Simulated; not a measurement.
# LiCsF6Ga, a composed functional: a self-consistent calculation at fixed positions

Program: an electronic-structure code (development build), plane waves with its own PAW datasets. The cell is a crystal's, with a point defect. It was generated, and needn't be a real material.

## Input

Lengths are in Å, energies in eV and positions fractional. Keys for the starting density, mixing and convergence are left out.

```yaml
crystal:
  lattice:
    - [3.146349, 5.43256, -0.037312]
    - [-3.182394, 5.45337, 0.101745]
    - [-0.113177, 0.030277, 4.939126]
  atoms:
    - { symbol: Li, position: [0.006143, 0.99516, 0.524401] }
    - { symbol: Cs, position: [0.327102, 0.340495, 0.281166] }
    - { symbol: F, position: [0.135928, 0.152374, 0.791161] }
    - { symbol: F, position: [0.718667, 0.149724, 0.782938] }
    - { symbol: F, position: [0.142076, 0.729056, 0.769862] }
    - { symbol: F, position: [0.298653, 0.845759, 0.236617] }
    - { symbol: F, position: [0.882855, 0.87453, 0.253953] }
    - { symbol: F, position: [0.856652, 0.276008, 0.245837] }
    - { symbol: Ga, position: [0.01262, 0.999873, 0.01961] }
kpoints:
  mp_grid: { grid: [4, 4, 4], shift: [0.5, 0.5, 0.0] }
magnetization:
  spin_polarized: false
scf:
  occupations: { method: fermi_dirac }
  lower_state_search: "off"
hamiltonian:
  pseudopotentials: { kind: paw }
  xc: { exchange: r2scan, correlation: pbe }
basis:
  ecutwfc: 500
```

## Result

- Free energy: -14544.2911 eV per cell, -1616.0323 eV per atom (its zero depends on the PAW datasets)
- Energy extrapolated to zero smearing: -14544.1449 eV per cell
- Valence electrons: 67
- k-points at the start of the run: 32
- Spin: not polarised

Electrons near each atom are the smooth valence density's integral over a sphere (radii in Å: Li 1.40, Cs 1.40, F 0.96, Ga 1.40). The spheres may overlap, only waves up to 11 Å⁻¹ are summed, and the values aren't ionic charges.

| Atom | Electrons |
|---|---|
| Li 1 | 3.87 |
| Cs 2 | 6.69 |
| F 3 | 6.71 |
| F 4 | 6.67 |
| F 5 | 6.70 |
| F 6 | 6.71 |
| F 7 | 6.76 |
| F 8 | 6.69 |
| Ga 9 | 13.41 |

Long-wave Fourier components of the smooth valence density, as its integral over the cell times exp(-iG·r), in electrons:

| h k l | d, Å | Re | Im |
|---|---|---|---|
| 0 1 0 | 5.483 | 24.2 | -5.65 |
| 1 0 0 | 5.453 | 24.7 | -6.72 |
| 1 1 0 | 5.443 | 26.6 | 4.14 |
| 0 0 1 | 4.935 | 11.7 | -6.97 |
| 0 1 1 | 3.753 | 13.2 | 0.03 |
| 1 0 -1 | 3.720 | 6.60 | -2.05 |
| 1 1 1 | 3.678 | 6.78 | -2.31 |
| 1 1 -1 | 3.635 | 12.1 | -1.99 |
| 1 0 1 | 3.601 | 11.6 | 0.05 |
| 0 1 -1 | 3.589 | 6.25 | -1.37 |
| 1 -1 0 | 3.162 | 5.34 | 0.22 |
| 1 2 0 | 3.156 | 7.20 | 1.26 |
| 2 1 0 | 3.139 | 6.78 | 1.23 |
| 0 2 0 | 2.741 | -5.92 | 2.86 |

This state isn't known to be the ground state.
